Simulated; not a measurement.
# W4Te4, r2SCAN +U: a self-consistent calculation at fixed positions

Program: an electronic-structure code (development build), plane waves with its own PAW datasets. The cell is a known structure type with other elements put in, at an estimated volume. It was generated, and needn't be a real material.

## Input

Lengths are in Å, energies in eV and positions fractional. Keys for the starting density, mixing and convergence are left out.

```yaml
crystal:
  lattice:
    - [6.413297, 0.0, 0.0]
    - [0.0, 5.963241, 0.0]
    - [0.0, 0.0, 3.79479]
  atoms:
    - { symbol: W, position: [0.189, 0.002, 0.25] }
    - { symbol: W, position: [0.811, 0.998, 0.75] }
    - { symbol: W, position: [0.689, 0.498, 0.75] }
    - { symbol: W, position: [0.311, 0.502, 0.25] }
    - { symbol: Te, position: [0.572, 0.231, 0.25] }
    - { symbol: Te, position: [0.428, 0.769, 0.75] }
    - { symbol: Te, position: [0.072, 0.269, 0.75] }
    - { symbol: Te, position: [0.928, 0.731, 0.25] }
kpoints:
  mp_grid: { grid: [3, 3, 5], shift: [0.5, 0.5, 0.0] }
magnetization:
  spin_polarized: false
scf:
  occupations: { method: fermi_dirac, width: 0.0647 }
  lower_state_search: "off"
hamiltonian:
  pseudopotentials: { kind: paw }
  xc: r2scan
  hubbard:
    projectors: all-electron-ortho-atomic
    sites: [{ species: W, l: d, u_eff: 3.16 }]
basis:
  ecutwfc: 500
```

## Result

- Free energy: -69542.6210 eV per cell, -8692.8276 eV per atom (its zero depends on the PAW datasets)
- Energy extrapolated to zero smearing: -69542.5946 eV per cell
- Valence electrons: 120
- k-points at the start of the run: 12
- Spin: not polarised

Electrons near each atom are the smooth valence density's integral over a sphere (radii in Å: W 1.40, Te 1.40). The spheres may overlap, only waves up to 11 Å⁻¹ are summed, and the values aren't ionic charges.

| Atom | Electrons |
|---|---|
| W 1 | 12.98 |
| W 2 | 12.98 |
| W 3 | 12.98 |
| W 4 | 12.98 |
| Te 5 | 14.75 |
| Te 6 | 14.75 |
| Te 7 | 14.75 |
| Te 8 | 14.75 |

Eigenvalues of the Hubbard occupation matrices (for one spin):

- W 1 5d: 0.34 0.47 0.59 0.60 0.83
- W 2 5d: 0.34 0.47 0.59 0.60 0.83
- W 3 5d: 0.34 0.47 0.59 0.60 0.83
- W 4 5d: 0.34 0.47 0.59 0.60 0.83

Long-wave Fourier components of the smooth valence density, as its integral over the cell times exp(-iG·r), in electrons:

| h k l | d, Å | Re | Im |
|---|---|---|---|
| 1 1 0 | 4.367 | 10.3 | 0.00 |
| 1 -1 0 | 4.367 | 10.3 | 0.00 |
| 1 0 1 | 3.266 | -12.6 | 0.00 |
| 1 0 -1 | 3.266 | 12.6 | 0.00 |
| 2 0 0 | 3.207 | 1.63 | 0.00 |
| 0 2 0 | 2.982 | -6.51 | 0.00 |
| 1 1 1 | 2.864 | 32.0 | 0.00 |
| 1 1 -1 | 2.864 | -32.0 | 0.00 |
| 1 -1 1 | 2.864 | -32.0 | 0.00 |
| 1 -1 -1 | 2.864 | 32.0 | 0.00 |
| 2 1 0 | 2.824 | -28.0 | 0.00 |
| 2 -1 0 | 2.824 | 28.0 | 0.00 |
| 1 2 0 | 2.704 | 2.91 | 0.00 |
| 1 -2 0 | 2.704 | -2.91 | 0.00 |

This state isn't known to be the ground state.
